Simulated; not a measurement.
# YAsPt, r2SCAN: a self-consistent calculation at fixed positions

Program: an electronic-structure code (development build), plane waves with its own PAW datasets. The cell is a known structure type with other elements put in, at an estimated volume. It was generated, and needn't be a real material.

## Input

Lengths are in Å, energies in eV and positions fractional. Keys for the starting density, mixing and convergence are left out.

```yaml
crystal:
  lattice:
    - [0.0, 3.106698, 3.106698]
    - [3.106698, 0.0, 3.106698]
    - [3.106698, 3.106698, 0.0]
  atoms:
    - { symbol: "Y", position: [0.5, 0.5, 0.5] }
    - { symbol: As, position: [0.0, 0.0, 0.0] }
    - { symbol: Pt, position: [0.25, 0.25, 0.25] }
kpoints:
  mp_grid: { grid: [5, 5, 5], shift: [0.0, 0.0, 0.0] }
magnetization:
  spin_polarized: false
scf:
  occupations: { method: tetrahedron }
  lower_state_search: "off"
hamiltonian:
  pseudopotentials: { kind: paw }
  xc: r2scan
basis:
  ecutwfc: 500
```

## Result

- Free energy: -21264.7131 eV per cell, -7088.2377 eV per atom (its zero depends on the PAW datasets)
- Valence electrons: 44
- k-points at the start of the run: 10
- Spin: not polarised

Electrons near each atom are the smooth valence density's integral over a sphere (radii in Å: Y 1.40, As 1.40, Pt 1.40). The spheres may overlap, only waves up to 11 Å⁻¹ are summed, and the values aren't ionic charges.

| Atom | Electrons |
|---|---|
| Y 1 | 9.17 |
| As 2 | 14.22 |
| Pt 3 | 17.33 |

Long-wave Fourier components of the smooth valence density, as the integral over the cell of the density times exp(-iG·r), in electrons:

| h k l | d, Å | Re | Im |
|---|---|---|---|
| 0 1 0 | 3.587 | 4.83 | -12.6 |
| 1 0 0 | 3.587 | 4.83 | -12.6 |
| 1 1 1 | 3.587 | 4.83 | 12.6 |
| 0 0 1 | 3.587 | 4.83 | -12.6 |
| 0 1 1 | 3.107 | 4.53 | 0.00 |
| 1 0 1 | 3.107 | 4.53 | 0.00 |
| 1 1 0 | 3.107 | 4.53 | 0.00 |
| 1 2 1 | 2.197 | 18.6 | 0.00 |
| 2 1 1 | 2.197 | 18.6 | 0.00 |
| 0 1 -1 | 2.197 | 18.6 | 0.00 |
| 1 0 -1 | 2.197 | 18.6 | 0.00 |
| 1 1 2 | 2.197 | 18.6 | 0.00 |
| 1 -1 0 | 2.197 | 18.6 | 0.00 |
| 1 2 2 | 1.873 | 4.20 | -5.56 |

This state isn't known to be the ground state.
